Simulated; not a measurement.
# Tm4Hg4, PBE: a self-consistent calculation at fixed positions

Program: an electronic-structure code (development build), plane waves with its own PAW datasets. The cell is disordered. It was generated, and needn't be a real material.

## Input

Lengths are in Å, energies in eV and positions fractional. Keys for the starting density, mixing and convergence are left out.

```yaml
crystal:
  lattice:
    - [5.968439, 0.206532, -1.309069]
    - [-0.379794, 6.309925, 1.04498]
    - [4.048119, 1.298263, 5.025172]
  atoms:
    - { symbol: Tm, position: [0.361296, 0.197578, 0.410245] }
    - { symbol: Tm, position: [0.143631, 0.887359, 0.191479] }
    - { symbol: Tm, position: [0.014475, 0.629323, 0.748924] }
    - { symbol: Tm, position: [0.692942, 0.017543, 0.672936] }
    - { symbol: Hg, position: [0.957956, 0.148889, 0.903011] }
    - { symbol: Hg, position: [0.556201, 0.632831, 0.556861] }
    - { symbol: Hg, position: [0.943253, 0.431205, 0.246268] }
    - { symbol: Hg, position: [0.567498, 0.678351, 0.145458] }
kpoints:
  mp_grid: { grid: [4, 3, 3], shift: [0.5, 0.0, 0.5] }
magnetization:
  spin_polarized: false
scf:
  occupations: { method: fermi_dirac }
  lower_state_search: "off"
hamiltonian:
  pseudopotentials: { kind: paw }
  xc: pbe
basis:
  ecutwfc: 420
```

## Result

- Free energy: -106900.1401 eV per cell, -13362.5175 eV per atom (its zero depends on the PAW datasets)
- Energy extrapolated to zero smearing: -106899.4090 eV per cell
- Valence electrons: 172
- k-points at the start of the run: 18
- Spin: not polarised

Electrons near each atom are the smooth valence density's integral over a sphere (radii in Å: Tm 1.40, Hg 1.40). The spheres may overlap, only waves up to 11 Å⁻¹ are summed, and the values aren't ionic charges.

| Atom | Electrons |
|---|---|
| Tm 1 | 20.89 |
| Tm 2 | 20.95 |
| Tm 3 | 20.93 |
| Tm 4 | 20.97 |
| Hg 5 | 18.70 |
| Hg 6 | 18.71 |
| Hg 7 | 18.66 |
| Hg 8 | 18.79 |

Long-wave Fourier components of the smooth valence density, as the integral over the cell of the density times exp(-iG·r), in electrons:

| h k l | d, Å | Re | Im |
|---|---|---|---|
| 0 1 0 | 6.003 | 3.37 | 13.9 |
| 0 0 1 | 5.537 | -10.3 | -6.51 |
| 1 0 0 | 5.351 | 13.3 | 9.28 |
| 1 0 1 | 5.338 | 7.16 | 10.3 |
| 0 1 1 | 5.025 | 2.77 | 16.7 |
| 1 -1 0 | 4.504 | 2.70 | 3.26 |
| 1 1 1 | 4.247 | -15.1 | -23.1 |
| 1 -1 1 | 3.774 | -33.9 | -1.27 |
| 1 1 0 | 3.626 | -7.21 | -13.3 |
| 0 1 -1 | 3.511 | 5.74 | -0.23 |
| 1 -1 -1 | 3.269 | 21.5 | 19.6 |
| 1 0 -1 | 3.162 | 54.9 | -6.57 |
| 1 1 2 | 3.161 | 2.63 | -30.7 |
| 1 0 2 | 3.155 | -18.6 | 14.6 |

This state isn't known to be the ground state. Spin polarisation was switched off, and a magnetic state may lie much lower.
